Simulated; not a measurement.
# CoMo, LDA with spin-orbit coupling: a self-consistent calculation at fixed positions

Program: an electronic-structure code (development build), plane waves with its own PAW datasets. The cell is a crystal's, with a point defect. It was generated, and needn't be a real material.

## Input

Lengths are in Å, energies in eV and positions fractional. Keys for the starting density, mixing and convergence are left out.

```yaml
crystal:
  lattice:
    - [-0.044763, 2.675724, 2.66522]
    - [2.622187, -0.018385, 2.638842]
    - [2.605017, 2.632175, -0.001215]
  atoms:
    - { symbol: Co, position: [0.035719, 0.035169, 0.996408], spin: 3, spin_axis: [0.70343, 0.71076, -0.00033] }
    - { symbol: Mo, position: [0.196232, 0.272907, 0.295573], spin: 2, spin_axis: [0.70343, 0.71076, -0.00033] }
kpoints:
  mp_grid: { grid: [6, 6, 6], shift: [0.5, 0.5, 0.0] }
magnetization:
  noncollinear: true
  spin_orbit: true
scf:
  occupations: { method: fermi_dirac, width: 0.0139 }
hamiltonian:
  pseudopotentials: { kind: paw_fr }
  xc: lda
basis:
  ecutwfc: 420
```

## Result

- Free energy: -9903.7524 eV per cell, -4951.8762 eV per atom (its zero depends on the PAW datasets)
- Energy extrapolated to zero smearing: -9903.7516 eV per cell
- Valence electrons: 31
- k-points at the start of the run: 216
- Spin: spinor wavefunctions, with every site's spin moment under 0.01 μB

Electrons near each atom are the smooth valence density's integral over a sphere (radii in Å: Co 1.39, Mo 1.40). The spheres may overlap, only waves up to 11 Å⁻¹ are summed, and the values aren't ionic charges.

| Atom | Electrons |
|---|---|
| Co 1 | 17.54 |
| Mo 2 | 12.89 |

Long-wave Fourier components of the smooth valence density, as its integral over the cell times exp(-iG·r), in electrons:

| h k l | d, Å | Re | Im |
|---|---|---|---|
| 1 0 0 | 3.105 | 15.1 | -10.3 |
| 0 1 0 | 3.064 | 11.3 | -10.5 |
| 0 0 1 | 3.038 | 10.5 | -7.13 |
| 1 1 1 | 3.035 | 12.3 | 2.47 |
| 1 0 1 | 2.663 | 4.82 | -2.70 |
| 1 1 0 | 2.652 | 4.03 | -6.36 |
| 0 1 1 | 2.635 | 5.43 | 0.46 |
| 1 -1 0 | 1.895 | 12.7 | 1.86 |
| 2 1 1 | 1.888 | 11.1 | -4.49 |
| 1 0 -1 | 1.879 | 12.0 | 0.11 |
| 0 1 -1 | 1.870 | 12.5 | -1.62 |
| 1 2 1 | 1.860 | 10.8 | -6.25 |
| 1 1 2 | 1.852 | 11.6 | -4.84 |
| 2 0 1 | 1.620 | 5.92 | -0.67 |

This state isn't known to be the ground state.
